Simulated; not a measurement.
# Cr4Si2O8, a composed functional: a self-consistent calculation at fixed positions

Program: an electronic-structure code (development build), plane waves with its own PAW datasets. The cell matches entry 9006276 of the Crystallography Open Database, at 0.988 times its volume per atom.

## Input

Lengths are in Å, energies in eV and positions fractional. Keys for the starting density, mixing and convergence are left out.

```yaml
crystal:
  lattice:
    - [0.0, 5.56213319, 4.77728925]
    - [2.83958129, 0.0, 4.77728925]
    - [2.83958129, 5.56213319, 0.0]
  atoms:
    - { symbol: Cr, position: [0.4816, 0.4816, 0.7684] }
    - { symbol: Cr, position: [0.7684, 0.7684, 0.4816] }
    - { symbol: Cr, position: [0.5184, 0.5184, 0.2316] }
    - { symbol: Cr, position: [0.2316, 0.2316, 0.5184] }
    - { symbol: Si, position: [0.125, 0.125, 0.125] }
    - { symbol: Si, position: [0.875, 0.875, 0.875] }
    - { symbol: O, position: [0.3229, 0.1401, 0.7747] }
    - { symbol: O, position: [0.1401, 0.3229, 0.2623] }
    - { symbol: O, position: [0.2623, 0.7747, 0.1401] }
    - { symbol: O, position: [0.7747, 0.2623, 0.3229] }
    - { symbol: O, position: [0.6771, 0.8599, 0.2253] }
    - { symbol: O, position: [0.8599, 0.6771, 0.7377] }
    - { symbol: O, position: [0.7377, 0.2253, 0.8599] }
    - { symbol: O, position: [0.2253, 0.7377, 0.6771] }
kpoints:
  mp_grid: { grid: [4, 4, 4], shift: [0.5, 0.0, 0.5] }
magnetization:
  spin_polarized: false
scf:
  occupations: { method: methfessel_paxton, width: 0.0202 }
  lower_state_search: "off"
hamiltonian:
  pseudopotentials: { kind: paw }
  xc: { exchange: { b88: 0.62, rpw86: 0.38 }, correlation: vwn5 }
basis:
  ecutwfc: 420
```

## Result

- Free energy: -19605.5687 eV per cell, -1400.3978 eV per atom (its zero depends on the PAW datasets)
- Energy extrapolated to zero smearing: -19605.5687 eV per cell
- Valence electrons: 112
- k-points at the start of the run: 15
- Spin: not polarised

Electrons near each atom are the smooth valence density's integral over a sphere (radii in Å: Cr 1.40, Si 1.40, O 0.95). The spheres may overlap, only waves up to 11 Å⁻¹ are summed, and the values aren't ionic charges.

| Atom | Electrons |
|---|---|
| Cr 1 | 13.47 |
| Cr 2 | 13.47 |
| Cr 3 | 13.47 |
| Cr 4 | 13.47 |
| Si 5 | 7.21 |
| Si 6 | 7.21 |
| O 7 | 5.89 |
| O 8 | 5.89 |
| O 9 | 5.89 |
| O 10 | 5.89 |
| O 11 | 5.89 |
| O 12 | 5.89 |
| O 13 | 5.89 |
| O 14 | 5.89 |

Long-wave Fourier components of the smooth valence density, as its integral over the cell times exp(-iG·r), in electrons:

| h k l | d, Å | Re | Im |
|---|---|---|---|
| 0 0 1 | 4.470 | -14.3 | 0.00 |
| 0 1 0 | 4.470 | -14.3 | 0.00 |
| 1 0 0 | 4.470 | -14.3 | 0.00 |
| 1 1 1 | 4.470 | 14.3 | 0.00 |
| 0 1 -1 | 3.624 | -1.05 | 0.00 |
| 2 1 1 | 3.624 | 1.05 | 0.00 |
| 1 0 2 | 2.953 | 0.33 | 0.00 |
| 1 -1 1 | 2.953 | -0.33 | 0.00 |
| 2 0 1 | 2.953 | 0.33 | 0.00 |
| 2 1 2 | 2.953 | 0.33 | 0.00 |
| 2 0 2 | 2.781 | -25.8 | 0.00 |
| 1 1 -1 | 2.695 | 27.3 | 0.00 |
| 1 2 0 | 2.695 | -27.3 | 0.00 |
| 2 1 0 | 2.695 | -27.3 | 0.00 |

This state isn't known to be the ground state.
